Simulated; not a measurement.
# Mg2Sb2SrCa2Pd2, a composed functional: a self-consistent calculation at fixed positions

Program: an electronic-structure code (development build), plane waves with its own PAW datasets. The cell is a stack of two films. It was generated, and needn't be a real material.

## Input

Lengths are in Å, energies in eV and positions fractional. Keys for the starting density, mixing and convergence are left out.

```yaml
crystal:
  lattice:
    - [4.108248, 0.074669, 0.037453]
    - [-1.114753, 3.637945, -0.051304]
    - [0.145075, -0.170061, 16.129002]
  atoms:
    - { symbol: Mg, position: [0.22786, 0.869245, 0.465729] }
    - { symbol: Mg, position: [0.535882, 0.57727, 0.315915] }
    - { symbol: Sb, position: [0.135399, 0.80767, 0.244159] }
    - { symbol: Sb, position: [0.443504, 0.501285, 0.541051] }
    - { symbol: Sr, position: [0.85623, 0.210806, 0.084377] }
    - { symbol: Ca, position: [0.672851, 0.234319, 0.692977] }
    - { symbol: Ca, position: [0.663915, 0.213334, 0.869504] }
    - { symbol: Pd, position: [0.191943, 0.706558, 0.775149] }
    - { symbol: Pd, position: [0.129605, 0.699505, 0.955847] }
kpoints:
  mp_grid: { grid: [5, 5, 2], shift: [0.5, 0.5, 0.5] }
magnetization:
  spin_polarized: false
scf:
  occupations: { method: gaussian, width: 0.0391 }
  lower_state_search: "off"
hamiltonian:
  pseudopotentials: { kind: paw }
  xc:
    exchange: { pbe: { weight: 1.0, kappa: 0.813, mu: 0.2151 } }
    correlation: pbesol
basis:
  ecutwfc: 420
```

## Result

- Free energy: -37976.2205 eV per cell, -4219.5801 eV per atom (its zero depends on the PAW datasets)
- Energy extrapolated to zero smearing: -37976.2181 eV per cell
- Valence electrons: 116
- k-points at the start of the run: 25
- Spin: not polarised

Electrons near each atom are the smooth valence density's integral over a sphere (radii in Å: Mg 1.40, Sb 1.40, Sr 1.40, Ca 1.40, Pd 1.40). The spheres may overlap, only waves up to 11 Å⁻¹ are summed, and the values aren't ionic charges.

| Atom | Electrons |
|---|---|
| Mg 1 | 9.27 |
| Mg 2 | 9.12 |
| Sb 3 | 13.32 |
| Sb 4 | 13.39 |
| Sr 5 | 8.06 |
| Ca 6 | 8.56 |
| Ca 7 | 8.61 |
| Pd 8 | 17.30 |
| Pd 9 | 17.27 |

Long-wave Fourier components of the smooth valence density, as its integral over the cell times exp(-iG·r), in electrons:

| h k l | d, Å | Re | Im |
|---|---|---|---|
| 0 0 1 | 16.124 | 4.17 | 11.7 |
| 0 0 2 | 8.062 | -4.41 | 12.6 |
| 0 0 3 | 5.375 | -5.02 | 10.4 |
| 0 0 4 | 4.031 | 30.0 | -4.88 |
| 1 0 0 | 3.950 | 2.03 | -24.7 |
| 1 0 1 | 3.846 | 24.7 | 1.61 |
| 1 0 -1 | 3.826 | 22.9 | 7.13 |
| 0 1 0 | 3.657 | -12.6 | 26.5 |
| 0 1 -1 | 3.583 | -0.71 | 5.75 |
| 1 0 2 | 3.563 | 8.79 | -1.30 |
| 0 1 1 | 3.550 | 10.8 | -3.95 |
| 1 0 -2 | 3.531 | -12.0 | -3.52 |
| 0 1 -2 | 3.358 | 13.7 | -3.85 |
| 0 1 2 | 3.303 | -19.4 | -6.70 |

This state isn't known to be the ground state.
